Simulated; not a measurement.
# I2Sn2Na4S8, a composed functional: a self-consistent calculation at fixed positions

Program: an electronic-structure code (development build), plane waves with its own PAW datasets. The cell is a slab in vacuum. It was generated, and needn't be a real material.

## Input

Lengths are in Å, energies in eV and positions fractional. Keys for the starting density, mixing and convergence are left out.

```yaml
crystal:
  lattice:
    - [6.936781, 0.0, 0.0]
    - [3.497421, -6.023541, 0.0]
    - [0.0, 0.0, 27.54237299]
  atoms:
    - { symbol: I, position: [0.94523, 0.400316, 0.33304959] }
    - { symbol: I, position: [0.621758, 0.13644, 0.5370642] }
    - { symbol: Sn, position: [0.944524, 0.407909, 0.49375659] }
    - { symbol: Sn, position: [0.637442, 0.111294, 0.69138462] }
    - { symbol: Na, position: [0.67951, 0.07752, 0.38195546] }
    - { symbol: Na, position: [0.316206, 0.768648, 0.59167239] }
    - { symbol: Na, position: [0.282509, 0.76212, 0.4317995] }
    - { symbol: Na, position: [0.958242, 0.461669, 0.63513317] }
    - { symbol: S, position: [0.62373, 0.780499, 0.30861538] }
    - { symbol: S, position: [0.261361, 0.497566, 0.50545341] }
    - { symbol: S, position: [0.918802, 0.217351, 0.42123316] }
    - { symbol: S, position: [0.60742, 0.863072, 0.61585602] }
    - { symbol: S, position: [0.249891, 0.54756, 0.36550616] }
    - { symbol: S, position: [0.906126, 0.193624, 0.5557936] }
    - { symbol: S, position: [0.634784, 0.83247, 0.46863395] }
    - { symbol: S, position: [0.280274, 0.480822, 0.68964312] }
kpoints:
  mp_grid: { grid: [3, 3, 1], shift: [0.0, 0.0, 0.0] }
magnetization:
  spin_polarized: false
scf:
  occupations: { method: fermi_dirac }
  lower_state_search: "off"
hamiltonian:
  pseudopotentials: { kind: paw }
  xc: { exchange: b88, correlation: lyp }
efield:
  axis: 3
  dipole_correction: true
basis:
  ecutwfc: 420
```

## Result

- Free energy: -40354.5085 eV per cell, -2522.1568 eV per atom (its zero depends on the PAW datasets)
- Energy extrapolated to zero smearing: -40354.3155 eV per cell
- Valence electrons: 146
- k-points at the start of the run: 5
- Spin: not polarised

Electrons near each atom are the smooth valence density's integral over a sphere (radii in Å: I 1.40, Sn 1.40, Na 1.40, S 1.32). The spheres may overlap, only waves up to 11 Å⁻¹ are summed, and the values aren't ionic charges.

| Atom | Electrons |
|---|---|
| I 1 | 14.88 |
| I 2 | 15.09 |
| Sn 3 | 12.23 |
| Sn 4 | 12.02 |
| Na 5 | 8.22 |
| Na 6 | 8.23 |
| Na 7 | 8.34 |
| Na 8 | 8.24 |
| S 9 | 4.99 |
| S 10 | 5.20 |
| S 11 | 5.28 |
| S 12 | 5.23 |
| S 13 | 5.03 |
| S 14 | 5.51 |
| S 15 | 5.14 |
| S 16 | 5.16 |

Long-wave Fourier components of the smooth valence density, as its integral over the cell times exp(-iG·r), in electrons:

| h k l | d, Å | Re | Im |
|---|---|---|---|
| 0 0 1 | 27.542 | -107 | 1.22 |
| 0 0 2 | 13.771 | 28.9 | 0.34 |
| 0 0 3 | 9.181 | 18.1 | -0.67 |
| 0 0 4 | 6.886 | -9.69 | -4.91 |
| 1 1 0 | 6.024 | -11.2 | 6.36 |
| 0 1 0 | 6.024 | -7.78 | -18.5 |
| 1 0 0 | 5.999 | 2.28 | 22.4 |
| 1 1 1 | 5.885 | -15.6 | 0.62 |
| 1 1 -1 | 5.885 | 23.4 | -5.13 |
| 0 1 1 | 5.885 | 7.71 | 23.2 |
| 0 1 -1 | 5.885 | 0.46 | 2.59 |
| 1 0 1 | 5.862 | -1.72 | -29.4 |
| 1 0 -1 | 5.862 | -3.68 | 0.31 |
| 1 1 2 | 5.519 | 21.7 | -2.71 |

This state isn't known to be the ground state.
